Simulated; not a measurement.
# La2Lu2As2O2, r2SCAN: a self-consistent calculation at fixed positions

Program: an electronic-structure code (development build), plane waves with its own PAW datasets. The cell is a known structure type with other elements put in, at an estimated volume. It was generated, and needn't be a real material.

## Input

Lengths are in Å, energies in eV and positions fractional. Keys for the starting density, mixing and convergence are left out.

```yaml
crystal:
  lattice:
    - [4.294682, 0.0, 0.0]
    - [0.0, 4.294682, 0.0]
    - [0.0, 0.0, 9.302681]
  atoms:
    - { symbol: La, position: [0.25, 0.25, 0.14154] }
    - { symbol: La, position: [0.75, 0.75, 0.85846] }
    - { symbol: Lu, position: [0.75, 0.25, 0.5] }
    - { symbol: Lu, position: [0.25, 0.75, 0.5] }
    - { symbol: As, position: [0.25, 0.25, 0.6512] }
    - { symbol: As, position: [0.75, 0.75, 0.3488] }
    - { symbol: O, position: [0.75, 0.25, 0.0] }
    - { symbol: O, position: [0.25, 0.75, 0.0] }
kpoints:
  mp_grid: { grid: [4, 4, 2], shift: [0.0, 0.0, 0.0] }
magnetization:
  spin_polarized: false
scf:
  occupations: { method: gaussian, width: 0.0126 }
  lower_state_search: "off"
hamiltonian:
  pseudopotentials: { kind: paw }
  xc: r2scan
basis:
  ecutwfc: 500
```

## Result

- Free energy: -52893.8853 eV per cell, -6611.7357 eV per atom (its zero depends on the PAW datasets)
- Energy extrapolated to zero smearing: -52893.8846 eV per cell
- Valence electrons: 114
- k-points at the start of the run: 12
- Spin: not polarised

Electrons near each atom are the smooth valence density's integral over a sphere (radii in Å: La 1.40, Lu 1.40, As 1.40, O 0.95). The spheres may overlap, only waves up to 11 Å⁻¹ are summed, and the values aren't ionic charges.

| Atom | Electrons |
|---|---|
| La 1 | 8.08 |
| La 2 | 8.08 |
| Lu 3 | 23.38 |
| Lu 4 | 23.38 |
| As 5 | 14.59 |
| As 6 | 14.59 |
| O 7 | 5.64 |
| O 8 | 5.64 |

Long-wave Fourier components of the smooth valence density, as its integral over the cell times exp(-iG·r), in electrons:

| h k l | d, Å | Re | Im |
|---|---|---|---|
| 0 0 1 | 9.303 | -40.3 | 0.00 |
| 0 0 2 | 4.651 | 42.0 | 0.00 |
| 0 1 1 | 3.899 | 10.2 | 0.00 |
| 0 1 -1 | 3.899 | -10.2 | 0.00 |
| 1 0 1 | 3.899 | 10.2 | 0.00 |
| 1 0 -1 | 3.899 | -10.2 | 0.00 |
| 0 1 2 | 3.155 | -28.3 | 0.00 |
| 0 1 -2 | 3.155 | 28.3 | 0.00 |
| 1 0 2 | 3.155 | -28.3 | 0.00 |
| 1 0 -2 | 3.155 | 28.3 | 0.00 |
| 0 0 3 | 3.101 | -13.3 | 0.00 |
| 1 1 0 | 3.037 | 15.2 | 0.00 |
| 1 -1 0 | 3.037 | -15.2 | 0.00 |
| 1 1 1 | 2.887 | -17.8 | 0.00 |

This state isn't known to be the ground state.
